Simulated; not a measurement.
# Lu2Bi4O8Br2, PBEsol: a self-consistent calculation at fixed positions

Program: an electronic-structure code (development build), plane waves with its own PAW datasets. The cell is a slab in vacuum. It was generated, and needn't be a real material.

## Input

Lengths are in Å, energies in eV and positions fractional. Keys for the starting density, mixing and convergence are left out.

```yaml
crystal:
  lattice:
    - [3.818475, 0.0, 0.0]
    - [0.011957, 3.730168, 0.0]
    - [0.0, 0.0, 33.70310091]
  atoms:
    - { symbol: Lu, position: [0.09125, 0.989339, 0.44537119] }
    - { symbol: Lu, position: [0.179681, 0.020625, 0.71578244] }
    - { symbol: Bi, position: [0.648869, 0.485134, 0.37148232] }
    - { symbol: Bi, position: [0.613903, 0.585664, 0.63942796] }
    - { symbol: Bi, position: [0.447571, 0.613279, 0.24318811] }
    - { symbol: Bi, position: [0.582016, 0.52695, 0.5136536] }
    - { symbol: O, position: [0.53516, 0.025209, 0.4065782] }
    - { symbol: O, position: [0.607978, 0.00417, 0.66826578] }
    - { symbol: O, position: [0.097961, 0.495974, 0.4054744] }
    - { symbol: O, position: [0.216557, 0.548618, 0.67341917] }
    - { symbol: O, position: [0.552014, 0.081699, 0.48236766] }
    - { symbol: O, position: [0.705525, 0.012278, 0.75681189] }
    - { symbol: O, position: [0.077589, 0.501842, 0.48901581] }
    - { symbol: O, position: [0.142838, 0.468043, 0.74924886] }
    - { symbol: Br, position: [0.987431, 0.012507, 0.31370523] }
    - { symbol: Br, position: [0.006721, 0.985596, 0.56982659] }
kpoints:
  mp_grid: { grid: [5, 5, 1], shift: [0.5, 0.0, 0.0] }
magnetization:
  spin_polarized: false
scf:
  occupations: { method: fermi_dirac }
hamiltonian:
  pseudopotentials: { kind: paw }
  xc: pbesol
basis:
  ecutwfc: 420
efield:
  axis: 3
  dipole_correction: true
```

## Result

- Free energy: -88149.8449 eV per cell, -5509.3653 eV per atom (its zero depends on the PAW datasets)
- Energy extrapolated to zero smearing: -88149.7097 eV per cell
- Valence electrons: 172
- k-points at the start of the run: 13
- Spin: not polarised

Electrons near each atom are the smooth valence density's integral over a sphere (radii in Å: Lu 1.40, Bi 1.40, O 0.95, Br 1.40). The spheres may overlap, only waves up to 11 Å⁻¹ are summed, and the values aren't ionic charges.

| Atom | Electrons |
|---|---|
| Lu 1 | 23.12 |
| Lu 2 | 23.12 |
| Bi 3 | 12.89 |
| Bi 4 | 13.41 |
| Bi 5 | 12.57 |
| Bi 6 | 13.14 |
| O 7 | 5.71 |
| O 8 | 5.83 |
| O 9 | 5.73 |
| O 10 | 5.77 |
| O 11 | 5.80 |
| O 12 | 5.27 |
| O 13 | 5.78 |
| O 14 | 5.41 |
| Br 15 | 6.05 |
| Br 16 | 6.09 |

Long-wave Fourier components of the smooth valence density, as its integral over the cell times exp(-iG·r), in electrons:

| h k l | d, Å | Re | Im |
|---|---|---|---|
| 0 0 1 | 33.703 | -99.1 | 14.3 |
| 0 0 2 | 16.852 | -9.28 | 5.17 |
| 0 0 3 | 11.234 | 16.0 | -43.2 |
| 0 0 4 | 8.426 | 27.9 | 51.6 |
| 0 0 5 | 6.741 | -20.0 | -18.7 |
| 0 0 6 | 5.617 | -11.2 | -10.4 |
| 0 0 7 | 4.815 | 2.71 | 4.74 |
| 0 0 8 | 4.213 | 16.4 | 8.49 |
| 1 0 0 | 3.818 | -0.08 | -15.5 |
| 1 0 1 | 3.794 | 7.49 | 9.95 |
| 1 0 -1 | 3.794 | -14.2 | -4.81 |
| 0 0 9 | 3.745 | -3.58 | 0.34 |
| 0 1 0 | 3.730 | 11.4 | 7.31 |
| 1 0 2 | 3.724 | 4.21 | 23.8 |

This state isn't known to be the ground state.
